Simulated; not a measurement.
# Rh2YSi2, r2SCAN: a self-consistent calculation at fixed positions

Program: an electronic-structure code (development build), plane waves with its own PAW datasets. The cell is strained, with displaced atoms. It was generated, and needn't be a real material.

## Input

Lengths are in Å, energies in eV and positions fractional. Keys for the starting density, mixing and convergence are left out.

```yaml
crystal:
  lattice:
    - [0.063523, 4.011473, -0.017396]
    - [4.046086, 0.063523, 0.041906]
    - [2.003242, 2.058902, -4.968056]
  atoms:
    - { symbol: Rh, position: [0.805585, 0.287585, 0.451225] }
    - { symbol: Rh, position: [0.21994, 0.702233, 0.506374] }
    - { symbol: "Y", position: [0.920394, 0.957486, 0.047296] }
    - { symbol: Si, position: [0.39542, 0.393109, 0.213661] }
    - { symbol: Si, position: [0.629765, 0.576764, 0.769876] }
kpoints:
  mp_grid: { grid: [5, 5, 4], shift: [0.0, 0.5, 0.0] }
magnetization:
  spin_polarized: false
scf:
  occupations: { method: fermi_dirac }
  lower_state_search: "off"
hamiltonian:
  pseudopotentials: { kind: paw }
  xc: r2scan
basis:
  ecutwfc: 500
```

## Result

- Free energy: -17972.6280 eV per cell, -3594.5256 eV per atom (its zero depends on the PAW datasets)
- Energy extrapolated to zero smearing: -17972.5884 eV per cell
- Valence electrons: 53
- k-points at the start of the run: 51
- Spin: not polarised

Electrons near each atom are the smooth valence density's integral over a sphere (radii in Å: Rh 1.40, Y 1.40, Si 1.40). The spheres may overlap, only waves up to 11 Å⁻¹ are summed, and the values aren't ionic charges.

| Atom | Electrons |
|---|---|
| Rh 1 | 16.69 |
| Rh 2 | 16.64 |
| Y 3 | 8.96 |
| Si 4 | 4.23 |
| Si 5 | 3.94 |

Long-wave Fourier components of the smooth valence density, as its integral over the cell times exp(-iG·r), in electrons:

| h k l | d, Å | Re | Im |
|---|---|---|---|
| 0 0 1 | 4.979 | -19.2 | -6.08 |
| 0 1 0 | 3.774 | -3.42 | 1.24 |
| 1 0 1 | 3.732 | 1.17 | 1.31 |
| 0 1 1 | 3.720 | 6.45 | -0.15 |
| 1 0 0 | 3.708 | 9.75 | 2.82 |
| 1 1 1 | 2.893 | -13.0 | 0.74 |
| 1 -1 0 | 2.803 | -13.7 | 3.06 |
| 0 1 -1 | 2.592 | 12.1 | 1.50 |
| 1 0 2 | 2.569 | 3.36 | -0.65 |
| 1 0 -1 | 2.546 | -4.17 | 4.65 |
| 0 1 2 | 2.540 | 6.05 | -0.80 |
| 1 1 0 | 2.511 | 18.7 | 2.12 |
| 1 1 2 | 2.493 | 21.3 | 4.53 |
| 0 0 2 | 2.490 | 18.5 | 2.01 |

This state isn't known to be the ground state.
